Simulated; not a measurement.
# HoV2Si2, PBE +U: a self-consistent calculation at fixed positions

Program: an electronic-structure code (development build), plane waves with its own PAW datasets. The cell is a known structure type with other elements put in, at an estimated volume. It was generated, and needn't be a real material.

## Input

Lengths are in Å, energies in eV and positions fractional. Keys for the starting density, mixing and convergence are left out.

```yaml
crystal:
  lattice:
    - [0.0, 3.9687114, 0.0]
    - [3.9687114, 0.0, 0.0]
    - [1.9843552, 1.9843552, -4.88798904]
  atoms:
    - { symbol: Ho, position: [0.0, 0.0, 0.0] }
    - { symbol: V, position: [0.75, 0.25, 0.5] }
    - { symbol: V, position: [0.25, 0.75, 0.5] }
    - { symbol: Si, position: [0.377, 0.377, 0.246] }
    - { symbol: Si, position: [0.623, 0.623, 0.754] }
kpoints:
  mp_grid: { grid: [5, 5, 4], shift: [0.5, 0.5, 0.5] }
magnetization:
  spin_polarized: true
scf:
  occupations: { method: fermi_dirac }
hamiltonian:
  pseudopotentials: { kind: paw }
  xc: pbe
  hubbard:
    projectors: all-electron-ortho-atomic
    sites:
      - { species: Ho, l: f, u: 4.73, j: 0.68 }
      - { species: V, l: d, u: 3.37, j: 0.99 }
basis:
  ecutwfc: 420
```

## Result

- Free energy: -18412.8512 eV per cell, -3682.5702 eV per atom (its zero depends on the PAW datasets)
- Energy extrapolated to zero smearing: -18412.8111 eV per cell
- Valence electrons: 55
- k-points at the start of the run: 50 (the crystal's symmetry wasn't imposed)
- Spin: collinear
- Total spin moment of the cell: about 4.0 μB

Electrons near each atom are the smooth valence density's integral over a sphere (radii in Å: Ho 1.40, V 1.40, Si 1.40). The spheres may overlap, only waves up to 11 Å⁻¹ are summed, and the values aren't ionic charges. The spin moments are the program's own, from other spheres that don't overlap.

| Atom | Electrons | Spin moment, μB |
|---|---|---|
| Ho 1 | 18.86 | 4.04 |
| V 2 | 12.70 | -0.02 |
| V 3 | 12.70 | -0.02 |
| Si 4 | 4.05 | -0.01 |
| Si 5 | 4.05 | -0.01 |

Long-wave Fourier components of the smooth valence density, as its integral over the cell times exp(-iG·r), in electrons:

| h k l | d, Å | Re | Im |
|---|---|---|---|
| 0 0 1 | 4.888 | -4.30 | 0.00 |
| 0 1 0 | 3.677 | 12.7 | 0.00 |
| 1 0 0 | 3.677 | 12.7 | 0.00 |
| 0 1 1 | 3.677 | 12.7 | 0.00 |
| 1 0 1 | 3.677 | 12.7 | 0.00 |
| 1 -1 0 | 2.806 | -1.34 | 0.00 |
| 1 1 1 | 2.806 | -1.34 | 0.00 |
| 0 1 -1 | 2.518 | 12.5 | 0.00 |
| 1 0 -1 | 2.518 | 12.5 | 0.00 |
| 0 1 2 | 2.518 | 12.5 | 0.00 |
| 1 0 2 | 2.518 | 12.5 | 0.00 |
| 0 0 2 | 2.444 | 24.3 | 0.00 |
| 1 1 0 | 2.434 | 25.3 | 0.00 |
| 1 -1 1 | 2.434 | 25.3 | 0.00 |

This state isn't known to be the ground state. An open f shell has many self-consistent states, and a run often ends in a higher one.
